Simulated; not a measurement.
# CuP4Ho2, r2SCAN +U: a self-consistent calculation at fixed positions

Program: an electronic-structure code (development build), plane waves with its own PAW datasets. The cell is a crystal's, with a point defect. It was generated, and needn't be a real material.

## Input

Lengths are in Å, energies in eV and positions fractional. Keys for the starting density, mixing and convergence are left out.

```yaml
crystal:
  lattice:
    - [2.618466, 2.648101, -0.053973]
    - [2.658658, -2.688051, 0.00521]
    - [0.089194, 0.1076, -9.423983]
  atoms:
    - { symbol: Cu, position: [0.71281, 0.738869, 0.525759] }
    - { symbol: P, position: [0.273764, 0.215974, 0.021895] }
    - { symbol: P, position: [0.810954, 0.718038, 0.987201] }
    - { symbol: Ho, position: [0.266954, 0.748155, 0.796962] }
    - { symbol: Ho, position: [0.747445, 0.282586, 0.227069] }
    - { symbol: P, position: [0.24725, 0.737207, 0.376273] }
    - { symbol: P, position: [0.711739, 0.253575, 0.696186] }
kpoints:
  mp_grid: { grid: [5, 5, 2], shift: [0.5, 0.0, 0.0] }
magnetization:
  spin_polarized: false
scf:
  occupations: { method: fermi_dirac }
hamiltonian:
  pseudopotentials: { kind: paw }
  xc: r2scan
  hubbard:
    projectors: all-electron-ortho-atomic
    sites:
      - { species: Cu, l: d, u_eff: 3.16 }
      - { species: Ho, l: f, u_eff: 2.88 }
basis:
  ecutwfc: 500
```

## Result

- Free energy: -32325.5567 eV per cell, -4617.9367 eV per atom (its zero depends on the PAW datasets)
- Energy extrapolated to zero smearing: -32325.4592 eV per cell
- Valence electrons: 81
- k-points at the start of the run: 26
- Spin: not polarised

Electrons near each atom are the smooth valence density's integral over a sphere (radii in Å: Cu 1.40, P 1.39, Ho 1.40). The spheres may overlap, only waves up to 11 Å⁻¹ are summed, and the values aren't ionic charges.

| Atom | Electrons |
|---|---|
| Cu 1 | 18.70 |
| P 2 | 4.58 |
| P 3 | 4.64 |
| Ho 4 | 19.16 |
| Ho 5 | 18.92 |
| P 6 | 4.48 |
| P 7 | 4.54 |

Eigenvalues of the Hubbard occupation matrices (for one spin):

- Cu 1 3d: 0.95 0.96 0.97 0.99 0.99
- Ho 4 4f: 0.03 0.15 0.99 0.99 1.00 1.00 1.00
- Ho 5 4f: 0.03 0.15 0.99 1.00 1.00 1.00 1.00

Long-wave Fourier components of the smooth valence density, as its integral over the cell times exp(-iG·r), in electrons:

| h k l | d, Å | Re | Im |
|---|---|---|---|
| 0 0 1 | 9.421 | -5.36 | 3.19 |
| 0 0 2 | 4.710 | -10.6 | 0.17 |
| 0 1 0 | 3.780 | -4.72 | 16.1 |
| 1 0 0 | 3.723 | -5.57 | 15.1 |
| 0 1 -1 | 3.512 | 28.5 | -16.6 |
| 0 1 1 | 3.506 | -26.9 | -11.2 |
| 1 0 1 | 3.497 | 25.7 | -18.5 |
| 1 0 -1 | 3.428 | -18.1 | -13.8 |
| 0 0 3 | 3.140 | -23.4 | 7.94 |
| 1 0 2 | 2.963 | 16.7 | 11.1 |
| 0 1 -2 | 2.952 | 12.0 | 15.8 |
| 0 1 2 | 2.945 | -8.29 | 17.3 |
| 1 0 -2 | 2.880 | -18.4 | 9.37 |
| 1 -1 0 | 2.667 | -10.9 | -0.54 |

This state isn't known to be the ground state.
